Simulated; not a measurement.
# PbCu, PBE0: a self-consistent calculation at fixed positions

Program: an electronic-structure code (development build), plane waves with its own PAW datasets. The cell is a known structure type with other elements put in, then strained and with its atoms displaced. It was generated, and needn't be a real material.

## Input

Lengths are in Å, energies in eV and positions fractional. Keys for the starting density, mixing and convergence are left out.

```yaml
crystal:
  lattice:
    - [3.347328, -0.005509, 0.018591]
    - [-0.005509, 3.575172, -0.026106]
    - [0.018591, -0.026106, 3.522609]
  atoms:
    - { symbol: Pb, position: [0.037066, 0.977071, 0.969347] }
    - { symbol: Cu, position: [0.536945, 0.48243, 0.546095] }
kpoints:
  mp_grid: { grid: [4, 3, 3], shift: [0, 0, 0] }
magnetization:
  spin_polarized: false
scf:
  occupations: { method: fermi_dirac }
hamiltonian:
  pseudopotentials: { kind: paw }
  xc: pbe0
basis:
  ecutwfc: 420
```

## Result

The hybrid ran on the mesh above. Its free energy and density were then corrected to a 5×5×5 mesh, by adding the change that a PBE run showed between the two meshes.

- Free energy: -18530.7324 eV per cell, -9265.3662 eV per atom (its zero depends on the PAW datasets)
- Valence electrons: 33
- k-points at the start of the run: 19
- Spin: not polarised

Electrons near each atom are the smooth valence density's integral over a sphere (radii in Å: Pb 1.40, Cu 1.40). The spheres may overlap, only waves up to 11 Å⁻¹ are summed, and the values aren't ionic charges.

| Atom | Electrons |
|---|---|
| Pb 1 | 12.03 |
| Cu 2 | 18.32 |

Long-wave Fourier components of the smooth valence density, as its integral over the cell times exp(-iG·r), in electrons:

| h k l | d, Å | Re | Im |
|---|---|---|---|
| 0 1 0 | 3.575 | -6.90 | -0.47 |
| 0 0 1 | 3.522 | -6.42 | 6.13 |
| 1 0 0 | 3.347 | -6.76 | 1.59 |
| 0 1 -1 | 2.528 | 18.4 | 4.95 |
| 0 1 1 | 2.491 | 18.7 | -0.43 |
| 1 -1 0 | 2.447 | 17.8 | -6.55 |
| 1 1 0 | 2.440 | 18.8 | -2.11 |
| 1 0 1 | 2.439 | 17.2 | -6.80 |
| 1 0 -1 | 2.413 | 18.2 | -1.59 |
| 1 -1 1 | 2.027 | -5.03 | 6.04 |
| 1 1 -1 | 2.007 | -7.19 | -3.12 |
| 1 1 1 | 2.003 | -6.25 | 5.04 |
| 1 -1 -1 | 1.993 | -7.84 | -1.69 |
| 0 2 0 | 1.787 | 13.5 | 3.27 |

This state isn't known to be the ground state.
